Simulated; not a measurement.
# Zr2Te2Sb2, PBE: a self-consistent calculation at fixed positions

Program: an electronic-structure code (development build), plane waves with its own PAW datasets. The cell is a known structure type with other elements put in, then strained and with its atoms displaced. It was generated, and needn't be a real material.

## Input

Lengths are in Å, energies in eV and positions fractional. Keys for the starting density, mixing and convergence are left out.

```yaml
crystal:
  lattice:
    - [3.949246, 0.066861, 0.076738]
    - [0.066861, 4.018352, 0.018801]
    - [0.168545, 0.041295, 8.825282]
  atoms:
    - { symbol: Zr, position: [0.996614, 0.486044, 0.272626] }
    - { symbol: Zr, position: [0.496977, 0.008771, 0.751363] }
    - { symbol: Te, position: [0.091142, 0.533808, 0.624978] }
    - { symbol: Te, position: [0.417306, 0.95258, 0.390209] }
    - { symbol: Sb, position: [0.023212, 0.07332, 0.973227] }
    - { symbol: Sb, position: [0.478857, 0.600928, 0.000225] }
kpoints:
  mp_grid: { grid: [5, 5, 2], shift: [0.5, 0.0, 0.5] }
magnetization:
  spin_polarized: false
scf:
  occupations: { method: fermi_dirac }
  lower_state_search: "off"
hamiltonian:
  pseudopotentials: { kind: paw }
  xc: pbe
basis:
  ecutwfc: 420
```

## Result

- Free energy: -35297.6861 eV per cell, -5882.9477 eV per atom (its zero depends on the PAW datasets)
- Energy extrapolated to zero smearing: -35297.6324 eV per cell
- Valence electrons: 86
- k-points at the start of the run: 25
- Spin: not polarised

Electrons near each atom are the smooth valence density's integral over a sphere (radii in Å: Zr 1.40, Te 1.40, Sb 1.40). The spheres may overlap, only waves up to 11 Å⁻¹ are summed, and the values aren't ionic charges.

| Atom | Electrons |
|---|---|
| Zr 1 | 10.00 |
| Zr 2 | 10.25 |
| Te 3 | 14.27 |
| Te 4 | 14.27 |
| Sb 5 | 13.48 |
| Sb 6 | 13.43 |

Long-wave Fourier components of the smooth valence density, as its integral over the cell times exp(-iG·r), in electrons:

| h k l | d, Å | Re | Im |
|---|---|---|---|
| 0 0 1 | 8.820 | 4.23 | 3.49 |
| 0 0 2 | 4.410 | 8.11 | 6.02 |
| 0 1 0 | 4.016 | 0.83 | 6.35 |
| 1 0 0 | 3.945 | -0.40 | -15.0 |
| 0 1 1 | 3.667 | 2.35 | -0.75 |
| 1 0 1 | 3.654 | 0.83 | 5.40 |
| 0 1 -1 | 3.644 | 0.46 | -4.14 |
| 1 0 -1 | 3.551 | -1.69 | 5.48 |
| 1 0 2 | 2.998 | -1.88 | -14.7 |
| 0 1 2 | 2.982 | 2.47 | 21.9 |
| 0 1 -2 | 2.957 | 1.06 | -16.2 |
| 0 0 3 | 2.940 | 29.4 | 2.08 |
| 1 0 -2 | 2.886 | -1.63 | 8.05 |
| 1 1 0 | 2.863 | -9.16 | -9.62 |

This state isn't known to be the ground state.
